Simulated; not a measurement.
# Si4C2, PBE: a self-consistent calculation at fixed positions

Program: an electronic-structure code (development build), plane waves with its own PAW datasets. The cell is a known structure type with other elements put in, at an estimated volume. It was generated, and needn't be a real material.

## Input

Lengths are in Å, energies in eV and positions fractional. Keys for the starting density, mixing and convergence are left out.

```yaml
crystal:
  lattice:
    - [0.0, 2.918135, 0.0]
    - [3.914796, -1.459067, 0.0]
    - [-0.542231, -1.459067, -5.993405]
  atoms:
    - { symbol: Si, position: [0.1139, 0.2519, 0.9759] }
    - { symbol: Si, position: [0.8861, 0.7481, 0.0241] }
    - { symbol: Si, position: [0.202, 0.8008, 0.6032] }
    - { symbol: Si, position: [0.798, 0.1992, 0.3968] }
    - { symbol: C, position: [0.5483, 0.3901, 0.7065] }
    - { symbol: C, position: [0.4517, 0.6099, 0.2935] }
kpoints:
  mp_grid: { grid: [7, 5, 3], shift: [0.0, 0.5, 0.5] }
magnetization:
  spin_polarized: false
scf:
  occupations: { method: fermi_dirac }
  lower_state_search: "off"
hamiltonian:
  pseudopotentials: { kind: paw }
  xc: pbe
basis:
  ecutwfc: 420
```

## Result

- Free energy: -3036.1321 eV per cell, -506.0220 eV per atom (its zero depends on the PAW datasets)
- Energy extrapolated to zero smearing: -3036.0921 eV per cell
- Valence electrons: 24
- k-points at the start of the run: 53
- Spin: not polarised

Electrons near each atom are the smooth valence density's integral over a sphere (radii in Å: Si 1.40, C 1.06). The spheres may overlap, only waves up to 11 Å⁻¹ are summed, and the values aren't ionic charges.

| Atom | Electrons |
|---|---|
| Si 1 | 3.92 |
| Si 2 | 3.92 |
| Si 3 | 3.46 |
| Si 4 | 3.46 |
| C 5 | 3.60 |
| C 6 | 3.60 |

Long-wave Fourier components of the smooth valence density, as its integral over the cell times exp(-iG·r), in electrons:

| h k l | d, Å | Re | Im |
|---|---|---|---|
| 0 0 1 | 5.993 | -0.75 | 0.00 |
| 0 1 0 | 3.899 | -3.28 | 0.00 |
| 0 1 -1 | 3.412 | -1.66 | 0.00 |
| 0 1 1 | 3.141 | 2.45 | 0.00 |
| 0 0 2 | 2.997 | -1.33 | 0.00 |
| 1 0 -1 | 2.683 | 2.04 | 0.00 |
| 1 -1 0 | 2.683 | 2.04 | 0.00 |
| 1 0 0 | 2.647 | -2.29 | 0.00 |
| 1 -1 -1 | 2.647 | -2.30 | 0.00 |
| 0 1 -2 | 2.487 | 2.63 | 0.00 |
| 1 0 -2 | 2.290 | 2.96 | 0.00 |
| 1 -1 1 | 2.290 | 2.96 | 0.00 |
| 0 1 2 | 2.279 | 1.80 | 0.00 |
| 1 -1 -2 | 2.223 | 0.50 | 0.00 |

This state isn't known to be the ground state.
